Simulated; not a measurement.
# Y4Si4, r2SCAN: a self-consistent calculation at fixed positions

Program: an electronic-structure code (development build), plane waves with its own PAW datasets. The cell is a known structure type with other elements put in, at an estimated volume. It was generated, and needn't be a real material.

## Input

Lengths are in Å, energies in eV and positions fractional. Keys for the starting density, mixing and convergence are left out.

```yaml
crystal:
  lattice:
    - [5.392952, 0.0, 0.0]
    - [0.0, 5.392952, 0.0]
    - [0.0, 0.0, 5.392952]
  atoms:
    - { symbol: "Y", position: [0.14, 0.14, 0.14] }
    - { symbol: "Y", position: [0.36, 0.86, 0.64] }
    - { symbol: "Y", position: [0.64, 0.36, 0.86] }
    - { symbol: "Y", position: [0.86, 0.64, 0.36] }
    - { symbol: Si, position: [0.84, 0.84, 0.84] }
    - { symbol: Si, position: [0.66, 0.16, 0.34] }
    - { symbol: Si, position: [0.34, 0.66, 0.16] }
    - { symbol: Si, position: [0.16, 0.34, 0.66] }
kpoints:
  mp_grid: { grid: [4, 4, 4], shift: [0.5, 0.5, 0.5] }
magnetization:
  spin_polarized: false
scf:
  occupations: { method: methfessel_paxton, width: 0.1365 }
  lower_state_search: "off"
hamiltonian:
  pseudopotentials: { kind: paw }
  xc: r2scan
basis:
  ecutwfc: 500
```

## Result

- Free energy: -17995.9240 eV per cell, -2249.4905 eV per atom (its zero depends on the PAW datasets)
- Energy extrapolated to zero smearing: -17995.9235 eV per cell
- Valence electrons: 60
- k-points at the start of the run: 4
- Spin: not polarised

Electrons near each atom are the smooth valence density's integral over a sphere (radii in Å: Y 1.40, Si 1.40). The spheres may overlap, only waves up to 11 Å⁻¹ are summed, and the values aren't ionic charges.

| Atom | Electrons |
|---|---|
| Y 1 | 9.14 |
| Y 2 | 9.14 |
| Y 3 | 9.14 |
| Y 4 | 9.14 |
| Si 5 | 3.40 |
| Si 6 | 3.40 |
| Si 7 | 3.40 |
| Si 8 | 3.40 |

Long-wave Fourier components of the smooth valence density, as its integral over the cell times exp(-iG·r), in electrons:

| h k l | d, Å | Re | Im |
|---|---|---|---|
| 0 1 1 | 3.813 | 0.00 | -9.72 |
| 0 1 -1 | 3.813 | 0.00 | -9.72 |
| 1 0 1 | 3.813 | 0.00 | -9.72 |
| 1 0 -1 | 3.813 | 0.00 | 9.72 |
| 1 1 0 | 3.813 | 0.00 | -9.72 |
| 1 -1 0 | 3.813 | 0.00 | -9.72 |
| 1 1 1 | 3.114 | 6.60 | 6.98 |
| 1 1 -1 | 3.114 | 6.60 | -6.98 |
| 1 -1 1 | 3.114 | 6.60 | -6.98 |
| 1 -1 -1 | 3.114 | 6.60 | 6.98 |
| 0 0 2 | 2.696 | -4.82 | 0.00 |
| 0 2 0 | 2.696 | -4.82 | 0.00 |
| 2 0 0 | 2.696 | -4.82 | 0.00 |
| 0 1 2 | 2.412 | 0.00 | -9.19 |

This state isn't known to be the ground state.
